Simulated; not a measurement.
# Sn4F10O2, a composed functional: a self-consistent calculation at fixed positions

Program: an electronic-structure code (development build), plane waves with its own PAW datasets. The cell is a slab in vacuum. It was generated, and needn't be a real material.

## Input

Lengths are in Å, energies in eV and positions fractional. Keys for the starting density, mixing and convergence are left out.

```yaml
crystal:
  lattice:
    - [5.689524, 0.0, 0.0]
    - [1.808233, 5.403392, 0.0]
    - [0.0, 0.0, 23.44117861]
  atoms:
    - { symbol: Sn, position: [0.32887, 0.335037, 0.58438351] }
    - { symbol: Sn, position: [0.129832, 0.126355, 0.46615181] }
    - { symbol: Sn, position: [0.713159, 0.761709, 0.52472392] }
    - { symbol: Sn, position: [0.525823, 0.53821, 0.36260975] }
    - { symbol: F, position: [0.500775, 0.524708, 0.5292057] }
    - { symbol: F, position: [0.96007, 0.955863, 0.52295305] }
    - { symbol: F, position: [0.729901, 0.759543, 0.61301543] }
    - { symbol: F, position: [0.735073, 0.735395, 0.44114198] }
    - { symbol: F, position: [0.62901, 0.257456, 0.62215453] }
    - { symbol: F, position: [0.226948, 0.830981, 0.42991451] }
    - { symbol: F, position: [0.821422, 0.225967, 0.42747118] }
    - { symbol: F, position: [0.22261, 0.667727, 0.62426709] }
    - { symbol: F, position: [0.168287, 0.192989, 0.63739025] }
    - { symbol: F, position: [0.296952, 0.2941, 0.40950504] }
    - { symbol: O, position: [0.437871, 0.02744, 0.52768837] }
    - { symbol: O, position: [0.035836, 0.432683, 0.52761816] }
kpoints:
  mp_grid: { grid: [4, 4, 1], shift: [0.5, 0.0, 0.0] }
magnetization:
  spin_polarized: false
scf:
  occupations: { method: fermi_dirac }
  lower_state_search: "off"
hamiltonian:
  pseudopotentials: { kind: paw }
  xc:
    exchange: { pbe: { weight: 1.0, kappa: 0.93, mu: 0.1009 } }
    correlation: pbe
efield:
  axis: 3
  dipole_correction: true
basis:
  ecutwfc: 420
```

## Result

- Free energy: -32758.7647 eV per cell, -2047.4228 eV per atom (its zero depends on the PAW datasets)
- Energy extrapolated to zero smearing: -32758.6340 eV per cell
- Valence electrons: 138
- k-points at the start of the run: 8
- Spin: not polarised

Electrons near each atom are the smooth valence density's integral over a sphere (radii in Å: Sn 1.40, F 0.96, O 0.95). The spheres may overlap, only waves up to 11 Å⁻¹ are summed, and the values aren't ionic charges.

| Atom | Electrons |
|---|---|
| Sn 1 | 13.03 |
| Sn 2 | 12.97 |
| Sn 3 | 12.95 |
| Sn 4 | 11.79 |
| F 5 | 6.72 |
| F 6 | 6.73 |
| F 7 | 6.56 |
| F 8 | 6.69 |
| F 9 | 6.70 |
| F 10 | 6.78 |
| F 11 | 6.72 |
| F 12 | 6.57 |
| F 13 | 6.67 |
| F 14 | 6.67 |
| O 15 | 5.80 |
| O 16 | 5.62 |

Long-wave Fourier components of the smooth valence density, as its integral over the cell times exp(-iG·r), in electrons:

| h k l | d, Å | Re | Im |
|---|---|---|---|
| 0 0 1 | 23.441 | -118 | 7.61 |
| 0 0 2 | 11.721 | 70.2 | -11.4 |
| 0 0 3 | 7.814 | -18.6 | 9.32 |
| 0 0 4 | 5.860 | -13.4 | -2.49 |
| 0 1 0 | 5.403 | -6.76 | -5.23 |
| 1 0 0 | 5.395 | -10.9 | -8.19 |
| 0 1 1 | 5.265 | 5.31 | 5.88 |
| 0 1 -1 | 5.265 | -0.77 | 0.78 |
| 1 0 1 | 5.258 | 9.75 | 8.42 |
| 1 0 -1 | 5.258 | 2.97 | 3.23 |
| 0 1 2 | 4.907 | 5.13 | 1.15 |
| 0 1 -2 | 4.907 | 10.8 | 1.72 |
| 1 0 2 | 4.901 | 0.53 | -0.03 |
| 1 0 -2 | 4.901 | 7.53 | -0.04 |

This state isn't known to be the ground state.
